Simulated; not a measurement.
# Dy2Cs2Nb2Se6, PBE: a self-consistent calculation at fixed positions

Program: an electronic-structure code (development build), plane waves with its own PAW datasets. The cell is a known structure type with other elements put in, then strained and with its atoms displaced. It was generated, and needn't be a real material.

## Input

Lengths are in Å, energies in eV and positions fractional. Keys for the starting density, mixing and convergence are left out.

```yaml
crystal:
  lattice:
    - [4.241849, 0.012429, 0.005977]
    - [2.097737, -7.933826, -0.058877]
    - [-0.015615, -0.08664, -11.008669]
  atoms:
    - { symbol: Dy, position: [0.960264, 0.006748, 0.988747] }
    - { symbol: Dy, position: [0.98243, 0.044202, 0.487422] }
    - { symbol: Cs, position: [0.708324, 0.520549, 0.763583] }
    - { symbol: Cs, position: [0.27393, 0.521471, 0.255245] }
    - { symbol: Nb, position: [0.492945, 0.059158, 0.764082] }
    - { symbol: Nb, position: [0.494037, 0.944957, 0.227945] }
    - { symbol: Se, position: [0.314965, 0.234056, 0.948683] }
    - { symbol: Se, position: [0.679114, 0.766957, 0.459355] }
    - { symbol: Se, position: [0.581121, 0.804535, 0.049132] }
    - { symbol: Se, position: [0.197936, 0.267269, 0.549549] }
    - { symbol: Se, position: [0.05983, 0.856624, 0.778887] }
    - { symbol: Se, position: [0.965866, 0.123318, 0.237374] }
kpoints:
  mp_grid: { grid: [5, 3, 2], shift: [0.0, 0.0, 0.5] }
magnetization:
  spin_polarized: false
scf:
  occupations: { method: fermi_dirac }
  lower_state_search: "off"
hamiltonian:
  pseudopotentials: { kind: paw }
  xc: pbe
basis:
  ecutwfc: 420
```

## Result

- Free energy: -74474.6357 eV per cell, -6206.2196 eV per atom (its zero depends on the PAW datasets)
- Energy extrapolated to zero smearing: -74473.8214 eV per cell
- Valence electrons: 180
- k-points at the start of the run: 15
- Spin: not polarised

Electrons near each atom are the smooth valence density's integral over a sphere (radii in Å: Dy 1.40, Cs 1.40, Nb 1.40, Se 1.40). The spheres may overlap, only waves up to 11 Å⁻¹ are summed, and the values aren't ionic charges.

| Atom | Electrons |
|---|---|
| Dy 1 | 18.16 |
| Dy 2 | 18.04 |
| Cs 3 | 6.70 |
| Cs 4 | 6.70 |
| Nb 5 | 11.20 |
| Nb 6 | 11.48 |
| Se 7 | 15.15 |
| Se 8 | 14.94 |
| Se 9 | 15.36 |
| Se 10 | 15.18 |
| Se 11 | 15.19 |
| Se 12 | 15.29 |

Long-wave Fourier components of the smooth valence density, as its integral over the cell times exp(-iG·r), in electrons:

| h k l | d, Å | Re | Im |
|---|---|---|---|
| 0 0 1 | 11.008 | 6.91 | 0.76 |
| 0 1 0 | 7.939 | 69.7 | -3.64 |
| 0 1 1 | 6.487 | 14.3 | 1.01 |
| 0 1 -1 | 6.392 | 8.37 | 8.10 |
| 0 0 2 | 5.504 | 20.7 | 7.35 |
| 0 1 2 | 4.557 | 9.53 | -2.47 |
| 0 1 -2 | 4.490 | 13.7 | -9.93 |
| 1 0 0 | 4.104 | 16.8 | -3.60 |
| 1 1 0 | 4.092 | -9.55 | -12.1 |
| 0 2 0 | 3.970 | -0.16 | -1.27 |
| 1 0 -1 | 3.854 | -23.5 | -5.85 |
| 1 1 1 | 3.837 | -10.6 | 5.25 |
| 1 0 1 | 3.837 | -2.66 | 0.20 |
| 1 1 -1 | 3.834 | 18.0 | 10.3 |

This state isn't known to be the ground state.
